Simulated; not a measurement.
# Br4PtK2, Hartree-Fock: a self-consistent calculation at fixed positions

Program: an electronic-structure code (development build), plane waves with its own PAW datasets. The cell is a known structure type with other elements put in, then strained and with its atoms displaced. It was generated, and needn't be a real material.

## Input

Lengths are in Å, energies in eV and positions fractional. Keys for the starting density, mixing and convergence are left out.

```yaml
crystal:
  lattice:
    - [7.352632, -0.052834, -0.038049]
    - [-0.052834, 7.415755, -0.112225]
    - [-0.022129, -0.065269, 4.261599]
  atoms:
    - { symbol: Br, position: [0.241982, 0.238312, 0.959665] }
    - { symbol: Br, position: [0.736298, 0.198547, 0.966923] }
    - { symbol: Br, position: [0.757972, 0.765059, 0.981374] }
    - { symbol: Br, position: [0.221707, 0.752412, 0.041383] }
    - { symbol: Pt, position: [0.99573, 0.012756, 0.983661] }
    - { symbol: K, position: [0.521118, 0.996865, 0.513013] }
    - { symbol: K, position: [0.992691, 0.472419, 0.455358] }
kpoints:
  mp_grid: { grid: [1, 1, 3], shift: [0, 0, 0] }
magnetization:
  spin_polarized: false
scf:
  occupations: { method: methfessel_paxton, width: 0.012 }
hamiltonian:
  pseudopotentials: { kind: paw }
  xc: hf
basis:
  ecutwfc: 420
```

## Result

The hybrid ran on the mesh above. Its free energy and density were then corrected to a 3×3×4 mesh, by adding the change that a PBE run showed between the two meshes.

- Free energy: -26420.1007 eV per cell, -3774.3001 eV per atom (its zero depends on the PAW datasets)
- Valence electrons: 64
- k-points at the start of the run: 2
- Spin: not polarised

Electrons near each atom are the smooth valence density's integral over a sphere (radii in Å: Br 1.40, Pt 1.40, K 1.40). The spheres may overlap, only waves up to 11 Å⁻¹ are summed, and the values aren't ionic charges.

| Atom | Electrons |
|---|---|
| Br 1 | 6.21 |
| Br 2 | 6.30 |
| Br 3 | 6.19 |
| Br 4 | 6.16 |
| Pt 5 | 16.90 |
| K 6 | 7.85 |
| K 7 | 7.80 |

Long-wave Fourier components of the smooth valence density, as its integral over the cell times exp(-iG·r), in electrons:

| h k l | d, Å | Re | Im |
|---|---|---|---|
| 0 1 0 | 7.413 | 19.5 | -2.12 |
| 1 0 0 | 7.352 | 17.5 | 1.86 |
| 1 -1 0 | 5.258 | 1.10 | 3.94 |
| 1 1 0 | 5.182 | 0.61 | 1.52 |
| 0 0 1 | 4.260 | 18.9 | 1.59 |
| 0 1 -1 | 3.743 | 12.1 | -3.66 |
| 0 2 0 | 3.706 | 9.01 | -1.92 |
| 1 0 -1 | 3.703 | 14.8 | 0.50 |
| 2 0 0 | 3.676 | 8.73 | -2.40 |
| 1 0 1 | 3.669 | 12.1 | -1.48 |
| 0 1 1 | 3.646 | 16.1 | 3.81 |
| 1 1 -1 | 3.338 | 22.3 | 1.05 |
| 1 -1 1 | 3.333 | 22.0 | 3.71 |
| 1 -2 0 | 3.329 | 9.72 | 2.04 |

This state isn't known to be the ground state.
